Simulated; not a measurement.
# LuSe2K, r2SCAN0: a self-consistent calculation at fixed positions

Program: an electronic-structure code (development build), plane waves with its own PAW datasets. The cell is a known structure type with other elements put in, at an estimated volume. It was generated, and needn't be a real material.

## Input

Lengths are in Å, energies in eV and positions fractional. Keys for the starting density, mixing and convergence are left out.

```yaml
crystal:
  lattice:
    - [2.015205, 3.490429, 0.0]
    - [-2.015205, 3.490429, 0.0]
    - [0.0, -2.326953, 7.687841]
  atoms:
    - { symbol: Lu, position: [0.5, 0.5, 0.5] }
    - { symbol: Se, position: [0.2303, 0.2303, 0.6909] }
    - { symbol: Se, position: [0.7697, 0.7697, 0.3091] }
    - { symbol: K, position: [0.0, 0.0, 0.0] }
kpoints:
  mp_grid: { grid: [3, 3, 1], shift: [0, 0, 0] }
magnetization:
  spin_polarized: false
scf:
  occupations: { method: gaussian, width: 0.2183 }
hamiltonian:
  pseudopotentials: { kind: paw }
  xc: r2scan0
basis:
  ecutwfc: 500
```

## Result

The hybrid ran on the mesh above. Its free energy and density were then corrected to a 5×5×3 mesh, by adding the change that an r2SCAN run showed between the two meshes.

- Free energy: -27244.4115 eV per cell, -6811.1029 eV per atom (its zero depends on the PAW datasets)
- Valence electrons: 66
- k-points at the start of the run: 4
- Spin: not polarised

Electrons near each atom are the smooth valence density's integral over a sphere (radii in Å: Lu 1.40, Se 1.40, K 1.40). The spheres may overlap, only waves up to 11 Å⁻¹ are summed, and the values aren't ionic charges.

| Atom | Electrons |
|---|---|
| Lu 1 | 22.83 |
| Se 2 | 15.24 |
| Se 3 | 15.24 |
| K 4 | 7.81 |

Long-wave Fourier components of the smooth valence density, as its integral over the cell times exp(-iG·r), in electrons:

| h k l | d, Å | Re | Im |
|---|---|---|---|
| 0 0 1 | 7.688 | -26.1 | 0.00 |
| 0 0 2 | 3.844 | 6.76 | 0.00 |
| 1 1 -1 | 3.451 | -9.81 | 0.00 |
| 0 1 0 | 3.451 | -9.81 | 0.00 |
| 1 0 0 | 3.451 | -9.81 | 0.00 |
| 1 1 0 | 3.341 | 0.93 | 0.00 |
| 0 1 -1 | 3.341 | 0.93 | 0.00 |
| 1 0 -1 | 3.341 | 0.93 | 0.00 |
| 0 1 1 | 2.986 | 41.4 | 0.00 |
| 1 0 1 | 2.986 | 41.4 | 0.00 |
| 1 1 -2 | 2.986 | 41.4 | 0.00 |
| 1 1 1 | 2.783 | 0.35 | 0.00 |
| 0 1 -2 | 2.783 | 0.35 | 0.00 |
| 1 0 -2 | 2.783 | 0.35 | 0.00 |

This state isn't known to be the ground state.
